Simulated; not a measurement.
# Li7F8, PBE: a self-consistent calculation at fixed positions

Program: an electronic-structure code (development build), plane waves with its own PAW datasets. The cell is a crystal's, with a point defect. It was generated, and needn't be a real material.

## Input

Lengths are in Å, energies in eV and positions fractional. Keys for the starting density, mixing and convergence are left out.

```yaml
crystal:
  lattice:
    - [0.0, 4.00837788, 4.00837788]
    - [4.00837788, 0.0, 4.00837788]
    - [4.00837788, 4.00837788, 0.0]
  atoms:
    - { symbol: Li, position: [0.0, 0.0, 0.5] }
    - { symbol: Li, position: [0.0, 0.5, 0.0] }
    - { symbol: Li, position: [0.0, 0.5, 0.5] }
    - { symbol: Li, position: [0.5, 0.0, 0.0] }
    - { symbol: Li, position: [0.5, 0.0, 0.5] }
    - { symbol: Li, position: [0.5, 0.5, 0.0] }
    - { symbol: Li, position: [0.5, 0.5, 0.5] }
    - { symbol: F, position: [0.25, 0.25, 0.25] }
    - { symbol: F, position: [0.25, 0.25, 0.75], spin: 0.1667 }
    - { symbol: F, position: [0.25, 0.75, 0.25], spin: 0.1667 }
    - { symbol: F, position: [0.25, 0.75, 0.75], spin: 0.1667 }
    - { symbol: F, position: [0.75, 0.25, 0.25], spin: 0.1667 }
    - { symbol: F, position: [0.75, 0.25, 0.75], spin: 0.1667 }
    - { symbol: F, position: [0.75, 0.75, 0.25], spin: 0.1667 }
    - { symbol: F, position: [0.75, 0.75, 0.75] }
kpoints:
  mp_grid: { grid: [4, 4, 4], shift: [0.0, 0.0, 0.0] }
magnetization:
  spin_polarized: true
scf:
  occupations: { method: gaussian, width: 0.0105 }
hamiltonian:
  pseudopotentials: { kind: paw }
  xc: pbe
basis:
  ecutwfc: 420
```

## Result

- Free energy: -7917.8638 eV per cell, -527.8576 eV per atom (its zero depends on the PAW datasets)
- Energy extrapolated to zero smearing: -7917.8636 eV per cell
- Valence electrons: 77
- k-points at the start of the run: 8
- Spin: collinear
- Total spin moment of the cell: about 1.0 μB

Electrons near each atom are the smooth valence density's integral over a sphere (radii in Å: Li 1.40, F 0.96). The spheres may overlap, only waves up to 11 Å⁻¹ are summed, and the values aren't ionic charges. The spin moments are the program's own, from other spheres that don't overlap.

| Atom | Electrons | Spin moment, μB |
|---|---|---|
| Li 1 | 3.65 | 0.00 |
| Li 2 | 3.65 | 0.00 |
| Li 3 | 3.65 | 0.00 |
| Li 4 | 3.65 | 0.00 |
| Li 5 | 3.65 | 0.00 |
| Li 6 | 3.65 | 0.00 |
| Li 7 | 3.70 | 0.00 |
| F 8 | 6.75 | 0.03 |
| F 9 | 6.68 | 0.15 |
| F 10 | 6.68 | 0.15 |
| F 11 | 6.68 | 0.15 |
| F 12 | 6.68 | 0.15 |
| F 13 | 6.68 | 0.15 |
| F 14 | 6.68 | 0.15 |
| F 15 | 6.75 | 0.03 |

Long-wave Fourier components of the smooth valence density, as its integral over the cell times exp(-iG·r), in electrons:

| h k l | d, Å | Re | Im |
|---|---|---|---|
| 0 0 1 | 4.628 | -2.23 | 0.00 |
| 0 1 0 | 4.628 | -2.23 | 0.00 |
| 1 0 0 | 4.628 | -2.23 | 0.00 |
| 1 1 1 | 4.628 | -2.23 | 0.00 |
| 0 1 1 | 4.008 | -2.16 | 0.00 |
| 1 0 1 | 4.008 | -2.16 | 0.00 |
| 1 1 0 | 4.008 | -2.16 | 0.00 |
| 0 1 -1 | 2.834 | -1.75 | 0.00 |
| 1 0 -1 | 2.834 | -1.75 | 0.00 |
| 1 1 2 | 2.834 | -1.75 | 0.00 |
| 1 2 1 | 2.834 | -1.75 | 0.00 |
| 1 -1 0 | 2.834 | -1.75 | 0.00 |
| 2 1 1 | 2.834 | -1.75 | 0.00 |
| 0 1 2 | 2.417 | -1.65 | 0.00 |

This state isn't known to be the ground state.
